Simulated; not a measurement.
# SmCu, a composed functional: a self-consistent calculation at fixed positions

Program: an electronic-structure code (development build), plane waves with its own PAW datasets. The cell is a known structure type with other elements put in, at an estimated volume. It was generated, and needn't be a real material.

## Input

Lengths are in Å, energies in eV and positions fractional. Keys for the starting density, mixing and convergence are left out.

```yaml
crystal:
  lattice:
    - [0.0, 2.921849, 2.921849]
    - [2.921849, 0.0, 2.921849]
    - [2.921849, 2.921849, 0.0]
  atoms:
    - { symbol: Sm, position: [0.0, 0.0, 0.0] }
    - { symbol: Cu, position: [0.5, 0.5, 0.5] }
kpoints:
  mp_grid: { grid: [3, 3, 3], shift: [0, 0, 0] }
magnetization:
  spin_polarized: false
scf:
  occupations: { method: fermi_dirac }
hamiltonian:
  pseudopotentials: { kind: paw }
  xc: { exchange: pbe, correlation: pbe, exx: { coeff: 0.231 } }
basis:
  ecutwfc: 420
```

## Result

The hybrid ran on the mesh above. Its free energy and density were then corrected to a 5×5×5 mesh, by adding the change that a PBE run showed between the two meshes.

- Free energy: -14863.3319 eV per cell, -7431.6660 eV per atom (its zero depends on the PAW datasets)
- Valence electrons: 35
- Spin: not polarised

Electrons near each atom are the smooth valence density's integral over a sphere (radii in Å: Sm 1.40, Cu 1.40). The spheres may overlap, only waves up to 11 Å⁻¹ are summed, and the values aren't ionic charges.

| Atom | Electrons |
|---|---|
| Sm 1 | 13.81 |
| Cu 2 | 18.52 |

Long-wave Fourier components of the smooth valence density, as its integral over the cell times exp(-iG·r), in electrons:

| h k l | d, Å | Re | Im |
|---|---|---|---|
| 0 0 1 | 3.374 | -5.67 | 0.00 |
| 0 1 0 | 3.374 | -5.67 | 0.00 |
| 1 0 0 | 3.374 | -5.67 | 0.00 |
| 1 1 1 | 3.374 | -5.66 | 0.00 |
| 0 1 1 | 2.922 | 23.0 | 0.00 |
| 1 0 1 | 2.922 | 23.0 | 0.00 |
| 1 1 0 | 2.922 | 23.0 | 0.00 |
| 0 1 -1 | 2.066 | 17.2 | 0.00 |
| 1 0 -1 | 2.066 | 17.2 | 0.00 |
| 1 1 2 | 2.066 | 17.2 | 0.00 |
| 1 -1 0 | 2.066 | 17.2 | 0.00 |
| 1 2 1 | 2.066 | 17.2 | 0.00 |
| 2 1 1 | 2.066 | 17.2 | 0.00 |
| 0 1 2 | 1.762 | -6.15 | 0.00 |

A later search on this cell and these settings reached a lower state, so the state above isn't the ground state.
